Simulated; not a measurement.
# K2TeCl6, a composed functional: a self-consistent calculation at fixed positions

Program: an electronic-structure code (development build), plane waves with its own PAW datasets. The cell is a known structure type with other elements put in, at an estimated volume. It was generated, and needn't be a real material.

## Input

Lengths are in Å, energies in eV and positions fractional. Keys for the starting density, mixing and convergence are left out.

```yaml
crystal:
  lattice:
    - [0.0, 5.199826, 5.199826]
    - [5.199826, 0.0, 5.199826]
    - [5.199826, 5.199826, 0.0]
  atoms:
    - { symbol: K, position: [0.25, 0.25, 0.25] }
    - { symbol: K, position: [0.75, 0.75, 0.75] }
    - { symbol: Te, position: [0.0, 0.0, 0.0] }
    - { symbol: Cl, position: [0.7532, 0.2468, 0.2468] }
    - { symbol: Cl, position: [0.2468, 0.7532, 0.2468] }
    - { symbol: Cl, position: [0.2468, 0.7532, 0.7532] }
    - { symbol: Cl, position: [0.7532, 0.2468, 0.7532] }
    - { symbol: Cl, position: [0.2468, 0.2468, 0.7532] }
    - { symbol: Cl, position: [0.7532, 0.7532, 0.2468] }
kpoints:
  mp_grid: { grid: [3, 3, 3], shift: [0.0, 0.0, 0.0] }
magnetization:
  spin_polarized: false
scf:
  occupations: { method: fermi_dirac, width: 0.0198 }
  lower_state_search: "off"
hamiltonian:
  pseudopotentials: { kind: paw }
  xc: { exchange: { rpbe: 0.28, slater: 0.72 }, correlation: pbe }
basis:
  ecutwfc: 420
```

## Result

- Free energy: -16080.5938 eV per cell, -1786.7326 eV per atom (its zero depends on the PAW datasets)
- Energy extrapolated to zero smearing: -16080.5938 eV per cell
- Valence electrons: 76
- k-points at the start of the run: 4
- Spin: not polarised

Electrons near each atom are the smooth valence density's integral over a sphere (radii in Å: K 1.40, Te 1.40, Cl 1.28). The spheres may overlap, only waves up to 11 Å⁻¹ are summed, and the values aren't ionic charges.

| Atom | Electrons |
|---|---|
| K 1 | 7.76 |
| K 2 | 7.76 |
| Te 3 | 13.83 |
| Cl 4 | 6.13 |
| Cl 5 | 6.13 |
| Cl 6 | 6.13 |
| Cl 7 | 6.13 |
| Cl 8 | 6.13 |
| Cl 9 | 6.13 |

Long-wave Fourier components of the smooth valence density, as its integral over the cell times exp(-iG·r), in electrons:

| h k l | d, Å | Re | Im |
|---|---|---|---|
| 0 0 1 | 6.004 | 14.1 | 0.00 |
| 0 1 0 | 6.004 | 14.1 | 0.00 |
| 1 0 0 | 6.004 | 14.1 | 0.00 |
| 1 1 1 | 6.004 | 14.1 | 0.00 |
| 0 1 1 | 5.200 | 9.93 | 0.00 |
| 1 0 1 | 5.200 | 9.93 | 0.00 |
| 1 1 0 | 5.200 | 9.93 | 0.00 |
| 1 2 1 | 3.677 | 13.5 | 0.00 |
| 2 1 1 | 3.677 | 13.5 | 0.00 |
| 0 1 -1 | 3.677 | 13.5 | 0.00 |
| 1 0 -1 | 3.677 | 13.5 | 0.00 |
| 1 1 2 | 3.677 | 13.5 | 0.00 |
| 1 -1 0 | 3.677 | 13.5 | 0.00 |
| 0 1 2 | 3.136 | 9.36 | 0.00 |

This state isn't known to be the ground state.
